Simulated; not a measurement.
# Br8Au8, r2SCAN: a self-consistent calculation at fixed positions

Program: an electronic-structure code (development build), plane waves with its own PAW datasets. The cell is a slab in vacuum. It was generated, and needn't be a real material.

## Input

Lengths are in Å, energies in eV and positions fractional. Keys for the starting density, mixing and convergence are left out.

```yaml
crystal:
  lattice:
    - [11.866272, 0.0, 0.0]
    - [-0.09615, -4.237317, 0.0]
    - [0.0, 0.0, 26.59038627]
  atoms:
    - { symbol: Br, position: [0.12624, 0.280831, 0.47844494] }
    - { symbol: Br, position: [0.115894, 0.31982, 0.64905777] }
    - { symbol: Br, position: [0.641009, 0.184256, 0.4791559] }
    - { symbol: Br, position: [0.617495, 0.279093, 0.64049941] }
    - { symbol: Br, position: [0.328712, 0.793583, 0.40596304] }
    - { symbol: Br, position: [0.318514, 0.79012, 0.5540698] }
    - { symbol: Br, position: [0.85338, 0.72233, 0.39408302] }
    - { symbol: Br, position: [0.816492, 0.755752, 0.56933052] }
    - { symbol: Au, position: [0.998809, 0.986392, 0.43818864] }
    - { symbol: Au, position: [0.949065, 0.013244, 0.59414357] }
    - { symbol: Au, position: [0.494277, 0.994127, 0.35094223] }
    - { symbol: Au, position: [0.504078, 0.007087, 0.5213963] }
    - { symbol: Au, position: [0.006096, 0.499433, 0.35880881] }
    - { symbol: Au, position: [0.991929, 0.440961, 0.52709242] }
    - { symbol: Au, position: [0.486169, 0.518391, 0.43792941] }
    - { symbol: Au, position: [0.451347, 0.489337, 0.60362074] }
kpoints:
  mp_grid: { grid: [2, 4, 1], shift: [0.0, 0.5, 0.0] }
magnetization:
  spin_polarized: false
scf:
  occupations: { method: fermi_dirac }
hamiltonian:
  pseudopotentials: { kind: paw }
  xc: r2scan
basis:
  ecutwfc: 500
```

## Result

- Free energy: -127643.5538 eV per cell, -7977.7221 eV per atom (its zero depends on the PAW datasets)
- Energy extrapolated to zero smearing: -127643.4298 eV per cell
- Valence electrons: 208
- k-points at the start of the run: 4
- Spin: not polarised

Electrons near each atom are the smooth valence density's integral over a sphere (radii in Å: Br 1.40, Au 1.40). The spheres may overlap, only waves up to 11 Å⁻¹ are summed, and the values aren't ionic charges.

| Atom | Electrons |
|---|---|
| Br 1 | 6.68 |
| Br 2 | 5.94 |
| Br 3 | 6.56 |
| Br 4 | 6.08 |
| Br 5 | 6.15 |
| Br 6 | 6.16 |
| Br 7 | 6.37 |
| Br 8 | 6.81 |
| Au 9 | 18.10 |
| Au 10 | 18.25 |
| Au 11 | 17.63 |
| Au 12 | 18.13 |
| Au 13 | 17.82 |
| Au 14 | 18.05 |
| Au 15 | 17.79 |
| Au 16 | 17.83 |

Long-wave Fourier components of the smooth valence density, as its integral over the cell times exp(-iG·r), in electrons:

| h k l | d, Å | Re | Im |
|---|---|---|---|
| 0 0 1 | 26.590 | -172 | -10.1 |
| 0 0 2 | 13.295 | 87.3 | 9.47 |
| 1 0 0 | 11.863 | 1.16 | -1.27 |
| 1 0 1 | 10.834 | -3.82 | 0.67 |
| 1 0 -1 | 10.834 | 0.31 | 0.69 |
| 0 0 3 | 8.864 | -4.04 | 2.45 |
| 1 0 2 | 8.852 | 6.37 | 1.23 |
| 1 0 -2 | 8.852 | -1.32 | -0.29 |
| 1 0 3 | 7.101 | -6.42 | -2.04 |
| 1 0 -3 | 7.101 | 3.27 | 0.15 |
| 0 0 4 | 6.648 | -37.5 | -15.5 |
| 2 0 0 | 5.932 | 114 | 19.5 |
| 1 0 4 | 5.799 | 2.90 | -0.78 |
| 1 0 -4 | 5.799 | -6.29 | 1.35 |

This state isn't known to be the ground state.
